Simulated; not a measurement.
# BaTe2Ag2, PBE: a self-consistent calculation at fixed positions

Program: an electronic-structure code (development build), plane waves with its own PAW datasets. The cell is a known structure type with other elements put in, at an estimated volume. It was generated, and needn't be a real material.

## Input

Lengths are in Å, energies in eV and positions fractional. Keys for the starting density, mixing and convergence are left out.

```yaml
crystal:
  lattice:
    - [0.0, 4.382899, 0.0]
    - [4.382899, 0.0, 0.0]
    - [2.19145, 2.19145, -7.152317]
  atoms:
    - { symbol: Ba, position: [0.0, 0.0, 0.0] }
    - { symbol: Te, position: [0.3614, 0.3614, 0.2772] }
    - { symbol: Te, position: [0.6386, 0.6386, 0.7228] }
    - { symbol: Ag, position: [0.75, 0.25, 0.5] }
    - { symbol: Ag, position: [0.25, 0.75, 0.5] }
kpoints:
  mp_grid: { grid: [4, 4, 3], shift: [0.5, 0.5, 0.0] }
magnetization:
  spin_polarized: false
scf:
  occupations: { method: gaussian, width: 0.0647 }
  lower_state_search: "off"
hamiltonian:
  pseudopotentials: { kind: paw }
  xc: pbe
basis:
  ecutwfc: 420
```

## Result

- Free energy: -35093.7195 eV per cell, -7018.7439 eV per atom (its zero depends on the PAW datasets)
- Energy extrapolated to zero smearing: -35093.7195 eV per cell
- Valence electrons: 80
- k-points at the start of the run: 16
- Spin: not polarised

Electrons near each atom are the smooth valence density's integral over a sphere (radii in Å: Ba 1.40, Te 1.40, Ag 1.40). The spheres may overlap, only waves up to 11 Å⁻¹ are summed, and the values aren't ionic charges.

| Atom | Electrons |
|---|---|
| Ba 1 | 7.32 |
| Te 2 | 14.28 |
| Te 3 | 14.28 |
| Ag 4 | 18.21 |
| Ag 5 | 18.21 |

Long-wave Fourier components of the smooth valence density, as its integral over the cell times exp(-iG·r), in electrons:

| h k l | d, Å | Re | Im |
|---|---|---|---|
| 0 0 1 | 7.152 | -32.1 | 0.00 |
| 0 1 0 | 4.191 | -10.0 | 0.00 |
| 0 1 1 | 4.191 | -10.0 | 0.00 |
| 1 0 0 | 4.191 | -10.0 | 0.00 |
| 1 0 1 | 4.191 | -10.0 | 0.00 |
| 0 0 2 | 3.576 | 12.2 | 0.00 |
| 0 1 2 | 3.227 | 21.0 | 0.00 |
| 0 1 -1 | 3.227 | 21.0 | 0.00 |
| 1 0 2 | 3.227 | 21.0 | 0.00 |
| 1 0 -1 | 3.227 | 21.0 | 0.00 |
| 1 1 1 | 3.099 | -2.91 | 0.00 |
| 1 -1 0 | 3.099 | -2.91 | 0.00 |
| 1 1 0 | 2.844 | 24.3 | 0.00 |
| 1 1 2 | 2.844 | 24.3 | 0.00 |

This state isn't known to be the ground state.
